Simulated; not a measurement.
# AuTlS2, r2SCAN: a self-consistent calculation at fixed positions

Program: an electronic-structure code (development build), plane waves with its own PAW datasets. The cell is disordered. It was generated, and needn't be a real material.

## Input

Lengths are in Å, energies in eV and positions fractional. Keys for the starting density, mixing and convergence are left out.

```yaml
crystal:
  lattice:
    - [3.699015, -0.373284, 0.467206]
    - [-1.12664, 3.979778, 0.044986]
    - [-0.772565, 0.528922, 5.485666]
  atoms:
    - { symbol: Au, position: [0.851899, 0.061951, 0.445007] }
    - { symbol: Tl, position: [0.218372, 0.730459, 0.140147] }
    - { symbol: S, position: [0.485691, 0.415865, 0.660669] }
    - { symbol: S, position: [0.887701, 0.162457, 0.909893] }
kpoints:
  mp_grid: { grid: [5, 5, 3], shift: [0.5, 0.0, 0.0] }
magnetization:
  spin_polarized: false
scf:
  occupations: { method: fermi_dirac }
  lower_state_search: "off"
hamiltonian:
  pseudopotentials: { kind: paw }
  xc: r2scan
basis:
  ecutwfc: 500
```

## Result

- Free energy: -26432.0303 eV per cell, -6608.0076 eV per atom (its zero depends on the PAW datasets)
- Energy extrapolated to zero smearing: -26432.0124 eV per cell
- Valence electrons: 44
- k-points at the start of the run: 38
- Spin: not polarised

Electrons near each atom are the smooth valence density's integral over a sphere (radii in Å: Au 1.40, Tl 1.40, S 1.32). The spheres may overlap, only waves up to 11 Å⁻¹ are summed, and the values aren't ionic charges.

| Atom | Electrons |
|---|---|
| Au 1 | 17.83 |
| Tl 2 | 11.33 |
| S 3 | 5.23 |
| S 4 | 5.31 |

Long-wave Fourier components of the smooth valence density, as its integral over the cell times exp(-iG·r), in electrons:

| h k l | d, Å | Re | Im |
|---|---|---|---|
| 0 0 1 | 5.508 | -7.21 | -7.18 |
| 0 1 0 | 3.815 | 10.7 | -1.58 |
| 1 0 0 | 3.489 | 8.67 | 4.54 |
| 0 1 1 | 3.366 | -2.11 | 3.38 |
| 1 -1 0 | 3.224 | -2.15 | 13.1 |
| 1 0 1 | 2.988 | -5.39 | -16.1 |
| 0 1 -1 | 2.948 | -14.2 | 11.4 |
| 1 0 -1 | 2.909 | -0.07 | -6.85 |
| 1 -1 -1 | 2.901 | -11.3 | -13.9 |
| 0 0 2 | 2.754 | 7.18 | 0.83 |
| 1 -1 1 | 2.677 | -4.81 | -2.40 |
| 0 1 2 | 2.399 | 15.5 | 4.01 |
| 1 1 0 | 2.206 | 13.5 | 6.05 |
| 1 -1 -2 | 2.196 | 8.79 | 2.19 |

This state isn't known to be the ground state.
